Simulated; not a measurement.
# HF2K, r2SCANh: a self-consistent calculation at fixed positions

Program: an electronic-structure code (development build), plane waves with its own PAW datasets. The cell is a known structure type with other elements put in, then strained and with its atoms displaced. It was generated, and needn't be a real material.

## Input

Lengths are in Å, energies in eV and positions fractional. Keys for the starting density, mixing and convergence are left out.

```yaml
crystal:
  lattice:
    - [1.856296, 3.220638, -0.004917]
    - [-1.894715, 3.242819, 0.015796]
    - [-0.014521, -2.146196, 4.957065]
  atoms:
    - { symbol: H, position: [0.507857, 0.490293, 0.481141] }
    - { symbol: F, position: [0.407865, 0.368231, 0.244778] }
    - { symbol: F, position: [0.628004, 0.523906, 0.77336] }
    - { symbol: K, position: [0.94538, 0.023077, 0.991819] }
kpoints:
  mp_grid: { grid: [4, 4, 2], shift: [0, 0, 0] }
magnetization:
  spin_polarized: false
scf:
  occupations: { method: fermi_dirac }
hamiltonian:
  pseudopotentials: { kind: paw }
  xc: r2scanh
basis:
  ecutwfc: 500
```

## Result

The hybrid ran on the mesh above. Its free energy and density were then corrected to a 6×6×4 mesh, by adding the change that an r2SCAN run showed between the two meshes.

- Free energy: -3180.1606 eV per cell, -795.0401 eV per atom (its zero depends on the PAW datasets)
- Valence electrons: 24
- k-points at the start of the run: 20
- Spin: not polarised

Electrons near each atom are the smooth valence density's integral over a sphere (radii in Å: H 0.66, F 0.96, K 1.40). The spheres may overlap, only waves up to 11 Å⁻¹ are summed, and the values aren't ionic charges.

| Atom | Electrons |
|---|---|
| H 1 | 0.59 |
| F 2 | 6.76 |
| F 3 | 6.75 |
| K 4 | 8.03 |

Long-wave Fourier components of the smooth valence density, as its integral over the cell times exp(-iG·r), in electrons:

| h k l | d, Å | Re | Im |
|---|---|---|---|
| 0 0 1 | 4.960 | 7.53 | 0.28 |
| 0 1 0 | 3.193 | -4.68 | -4.13 |
| 1 1 -1 | 3.156 | -4.88 | -2.02 |
| 1 0 0 | 3.149 | -4.14 | 2.81 |
| 0 1 -1 | 2.974 | 9.35 | 0.74 |
| 1 0 -1 | 2.969 | 11.5 | 1.07 |
| 1 1 0 | 2.968 | 9.49 | 1.93 |
| 0 0 2 | 2.480 | -5.21 | 1.60 |
| 0 1 1 | 2.466 | -0.68 | -1.78 |
| 1 1 -2 | 2.436 | -0.55 | -1.37 |
| 1 0 1 | 2.429 | -2.61 | 2.70 |
| 1 0 -2 | 2.197 | 10.8 | 0.94 |
| 1 1 1 | 2.193 | 11.4 | 2.21 |
| 0 1 -2 | 2.186 | 10.6 | 2.89 |

This state isn't known to be the ground state.
